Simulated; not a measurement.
# Bi2Co6F2, LDA: a self-consistent calculation at fixed positions

Program: an electronic-structure code (development build), plane waves with its own PAW datasets. The cell is a known structure type with other elements put in, at an estimated volume. It was generated, and needn't be a real material.

## Input

Lengths are in Å, energies in eV and positions fractional. Keys for the starting density, mixing and convergence are left out.

```yaml
crystal:
  lattice:
    - [2.76707466, 4.79270704, 0.0]
    - [-2.76707466, 4.79270704, 0.0]
    - [0.0, -3.19513769, 5.2980294]
  atoms:
    - { symbol: Bi, position: [0.3428, 0.3428, 0.0284] }
    - { symbol: Bi, position: [0.6572, 0.6572, 0.9716] }
    - { symbol: Co, position: [0.5368, 0.943, 0.7767] }
    - { symbol: Co, position: [0.2969, 0.5368, 0.7767] }
    - { symbol: Co, position: [0.943, 0.2969, 0.7767] }
    - { symbol: Co, position: [0.4632, 0.057, 0.2233] }
    - { symbol: Co, position: [0.7031, 0.4632, 0.2233] }
    - { symbol: Co, position: [0.057, 0.7031, 0.2233] }
    - { symbol: F, position: [0.1446, 0.1446, 0.4338] }
    - { symbol: F, position: [0.8554, 0.8554, 0.5662] }
kpoints:
  mp_grid: { grid: [4, 4, 4], shift: [0.0, 0.0, 0.5] }
magnetization:
  spin_polarized: false
scf:
  occupations: { method: fermi_dirac, width: 0.0522 }
  lower_state_search: "off"
hamiltonian:
  pseudopotentials: { kind: paw }
  xc: lda
basis:
  ecutwfc: 420
```

## Result

- Free energy: -56108.5448 eV per cell, -5610.8545 eV per atom (its zero depends on the PAW datasets)
- Energy extrapolated to zero smearing: -56108.4310 eV per cell
- Valence electrons: 146
- k-points at the start of the run: 12
- Spin: not polarised

Electrons near each atom are the smooth valence density's integral over a sphere (radii in Å: Bi 1.40, Co 1.39, F 0.96). The spheres may overlap, only waves up to 11 Å⁻¹ are summed, and the values aren't ionic charges.

| Atom | Electrons |
|---|---|
| Bi 1 | 14.95 |
| Bi 2 | 14.95 |
| Co 3 | 17.46 |
| Co 4 | 17.46 |
| Co 5 | 17.46 |
| Co 6 | 17.46 |
| Co 7 | 17.46 |
| Co 8 | 17.46 |
| F 9 | 6.57 |
| F 10 | 6.57 |

Long-wave Fourier components of the smooth valence density, as its integral over the cell times exp(-iG·r), in electrons:

| h k l | d, Å | Re | Im |
|---|---|---|---|
| 0 0 1 | 5.298 | 27.2 | 0.00 |
| 0 1 0 | 4.589 | -14.3 | 0.00 |
| 1 0 0 | 4.589 | -14.3 | 0.00 |
| 1 1 -1 | 4.589 | -14.3 | 0.00 |
| 1 1 0 | 4.104 | -23.4 | 0.00 |
| 0 1 -1 | 4.104 | -23.4 | 0.00 |
| 1 0 -1 | 4.104 | -23.4 | 0.00 |
| 0 1 1 | 3.059 | -12.6 | 0.00 |
| 1 0 1 | 3.059 | -12.6 | 0.00 |
| 1 1 -2 | 3.059 | -12.6 | 0.00 |
| 1 2 -1 | 2.767 | -8.49 | 0.00 |
| 2 1 -1 | 2.767 | -8.49 | 0.00 |
| 1 -1 0 | 2.767 | -8.49 | 0.00 |
| 1 1 1 | 2.649 | -0.40 | 0.00 |

This state isn't known to be the ground state.
